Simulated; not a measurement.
# ZrRb, PBE: a self-consistent calculation at fixed positions

Program: an electronic-structure code (development build), plane waves with its own PAW datasets. The cell is a known structure type with other elements put in, then strained and with its atoms displaced. It was generated, and needn't be a real material.

## Input

Lengths are in Å, energies in eV and positions fractional. Keys for the starting density, mixing and convergence are left out.

```yaml
crystal:
  lattice:
    - [4.159239, -0.003344, 0.003954]
    - [-0.003344, 4.167491, 0.002332]
    - [0.003954, 0.002332, 4.167189]
  atoms:
    - { symbol: Zr, position: [0.504248, 0.474886, 0.48043] }
    - { symbol: Rb, position: [0.986022, 0.01555, 0.99383] }
kpoints:
  mp_grid: { grid: [4, 4, 4], shift: [0.5, 0.0, 0.0] }
magnetization:
  spin_polarized: false
scf:
  occupations: { method: fermi_dirac }
  lower_state_search: "off"
hamiltonian:
  pseudopotentials: { kind: paw }
  xc: pbe
basis:
  ecutwfc: 420
```

## Result

- Free energy: -7447.6103 eV per cell, -3723.8051 eV per atom (its zero depends on the PAW datasets)
- Energy extrapolated to zero smearing: -7447.5509 eV per cell
- Valence electrons: 21
- k-points at the start of the run: 32
- Spin: not polarised

Electrons near each atom are the smooth valence density's integral over a sphere (radii in Å: Zr 1.40, Rb 1.40). The spheres may overlap, only waves up to 11 Å⁻¹ are summed, and the values aren't ionic charges.

| Atom | Electrons |
|---|---|
| Zr 1 | 9.76 |
| Rb 2 | 7.53 |

Long-wave Fourier components of the smooth valence density, as its integral over the cell times exp(-iG·r), in electrons:

| h k l | d, Å | Re | Im |
|---|---|---|---|
| 0 1 0 | 4.168 | -2.09 | -1.78 |
| 0 0 1 | 4.167 | -2.10 | -0.74 |
| 1 0 0 | 4.159 | -2.23 | 0.70 |
| 0 1 1 | 2.948 | 9.45 | 1.33 |
| 1 0 1 | 2.947 | 9.66 | 1.06 |
| 1 -1 0 | 2.946 | 9.55 | -0.31 |
| 0 1 -1 | 2.945 | 9.63 | -0.35 |
| 1 1 0 | 2.942 | 9.65 | 0.70 |
| 1 0 -1 | 2.941 | 9.63 | -0.65 |
| 1 -1 1 | 2.406 | -1.46 | 0.92 |
| 1 1 1 | 2.406 | -1.26 | -1.01 |
| 1 -1 -1 | 2.405 | -1.22 | 1.74 |
| 1 1 -1 | 2.401 | -1.40 | -0.18 |
| 0 2 0 | 2.084 | 5.57 | 0.74 |

This state isn't known to be the ground state.
